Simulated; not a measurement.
# Ag4Pb2S4, a composed functional: a self-consistent calculation at fixed positions

Program: an electronic-structure code (development build), plane waves with its own PAW datasets. The cell is a known structure type with other elements put in, at an estimated volume. It was generated, and needn't be a real material.

## Input

Lengths are in Å, energies in eV and positions fractional. Keys for the starting density, mixing and convergence are left out.

```yaml
crystal:
  lattice:
    - [4.10688, 0.0, 0.0]
    - [0.0, 8.138727, 0.0]
    - [-1.969694, 0.0, 6.394661]
  atoms:
    - { symbol: Ag, position: [0.6297, 0.1511, 0.4081] }
    - { symbol: Ag, position: [0.3703, 0.6511, 0.0919] }
    - { symbol: Ag, position: [0.3703, 0.8489, 0.5919] }
    - { symbol: Ag, position: [0.6297, 0.3489, 0.9081] }
    - { symbol: Pb, position: [0.0, 0.0, 0.0] }
    - { symbol: Pb, position: [0.0, 0.5, 0.5] }
    - { symbol: S, position: [0.2014, 0.3705, 0.2338] }
    - { symbol: S, position: [0.7986, 0.8705, 0.2662] }
    - { symbol: S, position: [0.7986, 0.6295, 0.7662] }
    - { symbol: S, position: [0.2014, 0.1295, 0.7338] }
kpoints:
  mp_grid: { grid: [5, 3, 3], shift: [0.5, 0.5, 0.5] }
magnetization:
  spin_polarized: false
scf:
  occupations: { method: methfessel_paxton, width: 0.2251 }
  lower_state_search: "off"
hamiltonian:
  pseudopotentials: { kind: paw }
  xc: { exchange: { slater: 0.63, rpbe: 0.37 }, correlation: lyp }
basis:
  ecutwfc: 420
```

## Result

- Free energy: -56673.3275 eV per cell, -5667.3328 eV per atom (its zero depends on the PAW datasets)
- Energy extrapolated to zero smearing: -56673.3303 eV per cell
- Valence electrons: 128
- k-points at the start of the run: 16
- Spin: not polarised

Electrons near each atom are the smooth valence density's integral over a sphere (radii in Å: Ag 1.40, Pb 1.40, S 1.32). The spheres may overlap, only waves up to 11 Å⁻¹ are summed, and the values aren't ionic charges.

| Atom | Electrons |
|---|---|
| Ag 1 | 17.97 |
| Ag 2 | 17.97 |
| Ag 3 | 17.97 |
| Ag 4 | 17.97 |
| Pb 5 | 12.10 |
| Pb 6 | 12.10 |
| S 7 | 5.33 |
| S 8 | 5.33 |
| S 9 | 5.33 |
| S 10 | 5.33 |

Long-wave Fourier components of the smooth valence density, as its integral over the cell times exp(-iG·r), in electrons:

| h k l | d, Å | Re | Im |
|---|---|---|---|
| 0 1 1 | 5.028 | -11.3 | 0.00 |
| 0 1 -1 | 5.028 | -11.3 | 0.00 |
| 0 2 0 | 4.069 | -1.12 | 0.00 |
| 1 0 0 | 3.925 | -17.3 | 0.00 |
| 1 1 0 | 3.535 | 23.9 | 0.00 |
| 1 -1 0 | 3.535 | -23.9 | 0.00 |
| 1 1 -1 | 3.514 | 14.1 | 0.00 |
| 1 -1 -1 | 3.514 | 14.1 | 0.00 |
| 0 2 1 | 3.433 | -15.7 | 0.00 |
| 0 2 -1 | 3.433 | 15.7 | 0.00 |
| 0 0 2 | 3.197 | 25.8 | 0.00 |
| 0 1 2 | 2.976 | 35.9 | 0.00 |
| 0 1 -2 | 2.976 | -35.9 | 0.00 |
| 1 0 -2 | 2.938 | 32.7 | 0.00 |

This state isn't known to be the ground state.
